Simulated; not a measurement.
# SCd2Tl, a composed functional: a self-consistent calculation at fixed positions

Program: an electronic-structure code (development build), plane waves with its own PAW datasets. The system is an isolated atom, molecule or cluster in a periodic box.

## Input

Lengths are in Å, energies in eV and positions fractional. Keys for the starting density, mixing and convergence are left out.

```yaml
crystal:
  lattice:
    - [11.638211, 0.0, 0.0]
    - [0.0, 9.624668, 0.0]
    - [0.0, 0.0, 9.679357]
  atoms:
    - { symbol: S, position: [0.512189556, 0.441254656, 0.62571102] }
    - { symbol: Cd, position: [0.593716718, 0.376415749, 0.37428898] }
    - { symbol: Cd, position: [0.311291536, 0.409784568, 0.513848731] }
    - { symbol: Tl, position: [0.688708464, 0.623584251, 0.583157908] }
kpoints:
  mp_grid: { grid: [1, 1, 1], shift: [0, 0, 0] }
magnetization:
  spin_polarized: false
scf:
  occupations: { method: fermi_dirac }
hamiltonian:
  pseudopotentials: { kind: paw }
  xc:
    exchange: hjs_pbesol
    correlation: pbesol
    exx: { coeff: 0.315, omega: 0.289 }
basis:
  ecutwfc: 420
```

## Result

- Free energy: -28661.7641 eV per cell, -7165.4410 eV per atom (its zero depends on the PAW datasets)
- Valence electrons: 59
- k-points at the start of the run: 1
- Spin: not polarised

Electrons near each atom are the smooth valence density's integral over a sphere (radii in Å: S 1.32, Cd 1.40, Tl 1.40). The spheres may overlap, only waves up to 11 Å⁻¹ are summed, and the values aren't ionic charges.

| Atom | Electrons |
|---|---|
| S 1 | 5.19 |
| Cd 2 | 18.60 |
| Cd 3 | 18.58 |
| Tl 4 | 11.15 |

Long-wave Fourier components of the smooth valence density, as its integral over the cell times exp(-iG·r), in electrons:

| h k l | d, Å | Re | Im |
|---|---|---|---|
| 1 0 0 | 11.638 | -33.8 | 4.56 |
| 0 0 1 | 9.679 | -46.7 | -1.90 |
| 0 1 0 | 9.625 | -43.6 | -17.4 |
| 1 0 1 | 7.442 | 28.4 | 4.70 |
| 1 0 -1 | 7.442 | 21.9 | -3.83 |
| 1 1 0 | 7.417 | 15.8 | 12.7 |
| 1 -1 0 | 7.417 | 34.2 | -14.3 |
| 0 1 1 | 6.825 | 24.1 | 13.8 |
| 0 1 -1 | 6.825 | 45.6 | 12.8 |
| 1 1 1 | 5.887 | -4.25 | -23.4 |
| 1 1 -1 | 5.887 | -13.5 | -0.97 |
| 1 -1 1 | 5.887 | -38.2 | 13.9 |
| 1 -1 -1 | 5.887 | -19.0 | 0.33 |
| 2 0 0 | 5.819 | -8.54 | -12.3 |

This state isn't known to be the ground state.
